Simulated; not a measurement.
# InKRb2F6, PBE: a self-consistent calculation at fixed positions

Program: an electronic-structure code (development build), plane waves with its own PAW datasets. The cell matches entry 1529482 of the Crystallography Open Database, at 1.045 times its volume per atom.

## Input

Lengths are in Å, energies in eV and positions fractional. Keys for the starting density, mixing and convergence are left out.

```yaml
crystal:
  lattice:
    - [0.0, 4.612592, 4.612592]
    - [4.612592, 0.0, 4.612592]
    - [4.612592, 4.612592, 0.0]
  atoms:
    - { symbol: In, position: [0.0, 0.0, 0.0] }
    - { symbol: K, position: [0.5, 0.5, 0.5] }
    - { symbol: Rb, position: [0.25, 0.25, 0.25] }
    - { symbol: Rb, position: [0.75, 0.75, 0.75] }
    - { symbol: F, position: [0.228, 0.228, 0.772] }
    - { symbol: F, position: [0.772, 0.772, 0.228] }
    - { symbol: F, position: [0.772, 0.228, 0.228] }
    - { symbol: F, position: [0.228, 0.772, 0.772] }
    - { symbol: F, position: [0.228, 0.772, 0.228] }
    - { symbol: F, position: [0.772, 0.228, 0.772] }
kpoints:
  mp_grid: { grid: [4, 4, 4], shift: [0.0, 0.0, 0.0] }
magnetization:
  spin_polarized: false
scf:
  occupations: { method: fermi_dirac }
  lower_state_search: "off"
hamiltonian:
  pseudopotentials: { kind: paw }
  xc: pbe
basis:
  ecutwfc: 420
```

## Result

- Free energy: -18531.0750 eV per cell, -1853.1075 eV per atom (its zero depends on the PAW datasets)
- Energy extrapolated to zero smearing: -18531.0750 eV per cell
- Valence electrons: 82
- k-points at the start of the run: 8
- Spin: not polarised

Electrons near each atom are the smooth valence density's integral over a sphere (radii in Å: In 1.40, K 1.40, Rb 1.40, F 0.96). The spheres may overlap, only waves up to 11 Å⁻¹ are summed, and the values aren't ionic charges.

| Atom | Electrons |
|---|---|
| In 1 | 11.63 |
| K 2 | 7.93 |
| Rb 3 | 7.43 |
| Rb 4 | 7.43 |
| F 5 | 6.70 |
| F 6 | 6.70 |
| F 7 | 6.70 |
| F 8 | 6.70 |
| F 9 | 6.70 |
| F 10 | 6.70 |

Long-wave Fourier components of the smooth valence density, as its integral over the cell times exp(-iG·r), in electrons:

| h k l | d, Å | Re | Im |
|---|---|---|---|
| 0 0 1 | 5.326 | 8.65 | 0.00 |
| 0 1 0 | 5.326 | 8.65 | 0.00 |
| 1 0 0 | 5.326 | 8.65 | 0.00 |
| 1 1 1 | 5.326 | 8.65 | 0.00 |
| 0 1 1 | 4.613 | 17.6 | 0.00 |
| 1 0 1 | 4.613 | 17.6 | 0.00 |
| 1 1 0 | 4.613 | 17.6 | 0.00 |
| 0 1 -1 | 3.262 | 12.0 | 0.00 |
| 1 0 -1 | 3.262 | 12.0 | 0.00 |
| 1 1 2 | 3.262 | 12.0 | 0.00 |
| 1 2 1 | 3.262 | 12.0 | 0.00 |
| 1 -1 0 | 3.262 | 12.0 | 0.00 |
| 2 1 1 | 3.262 | 12.0 | 0.00 |
| 0 1 2 | 2.781 | 0.94 | 0.00 |

This state isn't known to be the ground state.
